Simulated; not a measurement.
# PtCoF6, r2SCAN: a self-consistent calculation at fixed positions

Program: an electronic-structure code (development build), plane waves with its own PAW datasets. The cell is strained, with displaced atoms. It was generated, and needn't be a real material.

## Input

Lengths are in Å, energies in eV and positions fractional. Keys for the starting density, mixing and convergence are left out.

```yaml
crystal:
  lattice:
    - [5.161623, -0.012836, -0.034181]
    - [-2.591928, 4.428681, 0.050934]
    - [-0.024058, -2.912193, 4.421155]
  atoms:
    - { symbol: Pt, position: [0.971292, 0.954556, 0.999072] }
    - { symbol: Co, position: [0.493632, 0.995211, 0.446089] }
    - { symbol: F, position: [0.241682, 0.870075, 0.755653] }
    - { symbol: F, position: [0.856529, 0.114057, 0.787631] }
    - { symbol: F, position: [0.645312, 0.521624, 0.755947] }
    - { symbol: F, position: [0.729919, 0.063228, 0.203142] }
    - { symbol: F, position: [0.110212, 0.866828, 0.244057] }
    - { symbol: F, position: [0.356877, 0.455132, 0.218238] }
kpoints:
  mp_grid: { grid: [4, 5, 4], shift: [0.0, 0.5, 0.5] }
magnetization:
  spin_polarized: true
scf:
  occupations: { method: fermi_dirac }
hamiltonian:
  pseudopotentials: { kind: paw }
  xc: r2scan
basis:
  ecutwfc: 500
```

## Result

- Free energy: -22521.6757 eV per cell, -2815.2095 eV per atom (its zero depends on the PAW datasets)
- Energy extrapolated to zero smearing: -22521.6756 eV per cell
- Valence electrons: 77
- k-points at the start of the run: 40
- Spin: collinear
- Total spin moment of the cell: about 3.0 μB

Electrons near each atom are the smooth valence density's integral over a sphere (radii in Å: Pt 1.40, Co 1.39, F 0.96). The spheres may overlap, only waves up to 11 Å⁻¹ are summed, and the values aren't ionic charges. The spin moments are the program's own, from other spheres that don't overlap.

| Atom | Electrons | Spin moment, μB |
|---|---|---|
| Pt 1 | 18.61 | 0.03 |
| Co 2 | 16.58 | 2.47 |
| F 3 | 6.72 | 0.02 |
| F 4 | 6.77 | 0.02 |
| F 5 | 6.95 | 0.03 |
| F 6 | 6.92 | 0.05 |
| F 7 | 6.89 | 0.04 |
| F 8 | 6.75 | 0.03 |

Long-wave Fourier components of the smooth valence density, as the integral over the cell of the density times exp(-iG·r), in electrons:

| h k l | d, Å | Re | Im |
|---|---|---|---|
| 0 0 1 | 4.443 | 5.44 | -4.38 |
| 1 -1 0 | 4.261 | 1.28 | -1.38 |
| 1 0 0 | 4.215 | -0.44 | 2.65 |
| 0 1 -1 | 4.177 | 1.81 | 7.25 |
| 0 1 0 | 3.712 | 31.7 | 5.57 |
| 1 0 -1 | 3.706 | 31.0 | -0.20 |
| 1 -1 1 | 3.677 | 29.9 | 4.05 |
| 1 -1 -1 | 2.697 | 16.3 | -0.26 |
| 1 0 1 | 2.662 | 14.9 | 7.56 |
| 0 1 -2 | 2.641 | 13.7 | -7.40 |
| 2 -1 0 | 2.581 | 6.08 | 0.39 |
| 1 -2 1 | 2.565 | 7.18 | 1.19 |
| 1 1 -1 | 2.554 | 5.01 | 0.28 |
| 0 1 1 | 2.299 | -1.75 | -3.69 |

This state isn't known to be the ground state.
